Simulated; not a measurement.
# In16Sb16, a composed functional: a self-consistent calculation at fixed positions

Program: an electronic-structure code (development build), plane waves with its own PAW datasets. The cell is a slab in vacuum. It was generated, and needn't be a real material.

## Input

Lengths are in Å, energies in eV and positions fractional. Keys for the starting density, mixing and convergence are left out.

```yaml
crystal:
  lattice:
    - [4.450231, 0.0, 0.0]
    - [-0.151611, 4.415477, 0.0]
    - [0.0, 0.0, 66.76099718]
  atoms:
    - { symbol: In, position: [0.902278, 0.814742, 0.12731985] }
    - { symbol: In, position: [0.331984, 0.350412, 0.17461139] }
    - { symbol: In, position: [0.818125, 0.857799, 0.22661132] }
    - { symbol: In, position: [0.347549, 0.257787, 0.27376272] }
    - { symbol: In, position: [0.870225, 0.820815, 0.32416983] }
    - { symbol: In, position: [0.290182, 0.275958, 0.37424454] }
    - { symbol: In, position: [0.814936, 0.728071, 0.4242375] }
    - { symbol: In, position: [0.248, 0.203375, 0.46504455] }
    - { symbol: In, position: [0.688677, 0.737652, 0.51400078] }
    - { symbol: In, position: [0.246266, 0.235908, 0.56166964] }
    - { symbol: In, position: [0.666445, 0.655752, 0.6126032] }
    - { symbol: In, position: [0.189095, 0.178029, 0.6567037] }
    - { symbol: In, position: [0.715823, 0.659243, 0.7098868] }
    - { symbol: In, position: [0.105272, 0.18264, 0.75402593] }
    - { symbol: In, position: [0.638186, 0.581342, 0.80407728] }
    - { symbol: In, position: [0.184805, 0.078686, 0.85064832] }
    - { symbol: Sb, position: [0.34273, 0.85483, 0.15689447] }
    - { symbol: Sb, position: [0.852284, 0.318626, 0.20259767] }
    - { symbol: Sb, position: [0.385393, 0.820325, 0.24647717] }
    - { symbol: Sb, position: [0.756012, 0.35682, 0.2974287] }
    - { symbol: Sb, position: [0.305293, 0.788418, 0.34672272] }
    - { symbol: Sb, position: [0.758635, 0.23836, 0.39386513] }
    - { symbol: Sb, position: [0.330515, 0.792352, 0.44613368] }
    - { symbol: Sb, position: [0.802411, 0.2021, 0.4921073] }
    - { symbol: Sb, position: [0.255056, 0.697391, 0.53594727] }
    - { symbol: Sb, position: [0.74415, 0.196197, 0.58836675] }
    - { symbol: Sb, position: [0.248912, 0.73787, 0.63235135] }
    - { symbol: Sb, position: [0.619546, 0.102102, 0.68038315] }
    - { symbol: Sb, position: [0.13958, 0.620561, 0.73217736] }
    - { symbol: Sb, position: [0.692029, 0.102999, 0.77346504] }
    - { symbol: Sb, position: [0.134116, 0.640525, 0.82485678] }
    - { symbol: Sb, position: [0.666723, 0.082661, 0.87268015] }
kpoints:
  mp_grid: { grid: [4, 4, 1], shift: [0.5, 0.0, 0.0] }
magnetization:
  spin_polarized: false
scf:
  occupations: { method: fermi_dirac }
  lower_state_search: "off"
hamiltonian:
  pseudopotentials: { kind: paw }
  xc: { exchange: { pbe: 0.89, slater: 0.11 }, correlation: lyp }
efield:
  axis: 3
  dipole_correction: true
basis:
  ecutwfc: 420
```

## Result

- Free energy: -192475.4746 eV per cell, -6014.8586 eV per atom (its zero depends on the PAW datasets)
- Energy extrapolated to zero smearing: -192475.3391 eV per cell
- Valence electrons: 448
- k-points at the start of the run: 8
- Spin: not polarised

Electrons near each atom are the smooth valence density's integral over a sphere (radii in Å: In 1.40, Sb 1.40). The spheres may overlap, only waves up to 11 Å⁻¹ are summed, and the values aren't ionic charges.

| Atom | Electrons |
|---|---|
| In 1 | 11.36 |
| In 2 | 11.72 |
| In 3 | 11.83 |
| In 4 | 11.64 |
| In 5 | 11.62 |
| In 6 | 11.68 |
| In 7 | 11.55 |
| In 8 | 11.84 |
| In 9 | 11.77 |
| In 10 | 11.53 |
| In 11 | 11.82 |
| In 12 | 11.68 |
| In 13 | 11.61 |
| In 14 | 11.98 |
| In 15 | 11.57 |
| In 16 | 11.68 |
| Sb 17 | 13.42 |
| Sb 18 | 13.24 |
| Sb 19 | 13.42 |
| Sb 20 | 13.29 |
| Sb 21 | 13.31 |
| Sb 22 | 13.31 |
| Sb 23 | 13.56 |
| Sb 24 | 13.31 |
| Sb 25 | 13.38 |
| Sb 26 | 13.25 |
| Sb 27 | 13.49 |
| Sb 28 | 13.23 |
| Sb 29 | 13.50 |
| Sb 30 | 13.41 |
| Sb 31 | 13.34 |
| Sb 32 | 13.09 |

Long-wave Fourier components of the smooth valence density, as its integral over the cell times exp(-iG·r), in electrons:

| h k l | d, Å | Re | Im |
|---|---|---|---|
| 0 0 1 | 66.761 | -124 | 3.72 |
| 0 0 2 | 33.380 | -90.0 | 1.56 |
| 0 0 3 | 22.254 | -54.1 | 1.01 |
| 0 0 4 | 16.690 | -7.08 | 3.40 |
| 0 0 5 | 13.352 | 18.5 | -3.97 |
| 0 0 6 | 11.127 | 26.9 | -0.29 |
| 0 0 7 | 9.537 | 18.1 | -10.5 |
| 0 0 8 | 8.345 | 20.7 | 4.12 |
| 0 0 9 | 7.418 | -8.42 | 9.33 |
| 0 0 10 | 6.676 | -25.1 | -4.23 |
| 0 0 11 | 6.069 | -7.85 | 3.00 |
| 0 0 12 | 5.563 | -6.30 | -0.43 |
| 0 0 13 | 5.136 | 9.04 | 7.78 |
| 0 0 14 | 4.769 | -4.24 | -19.2 |

This state isn't known to be the ground state.
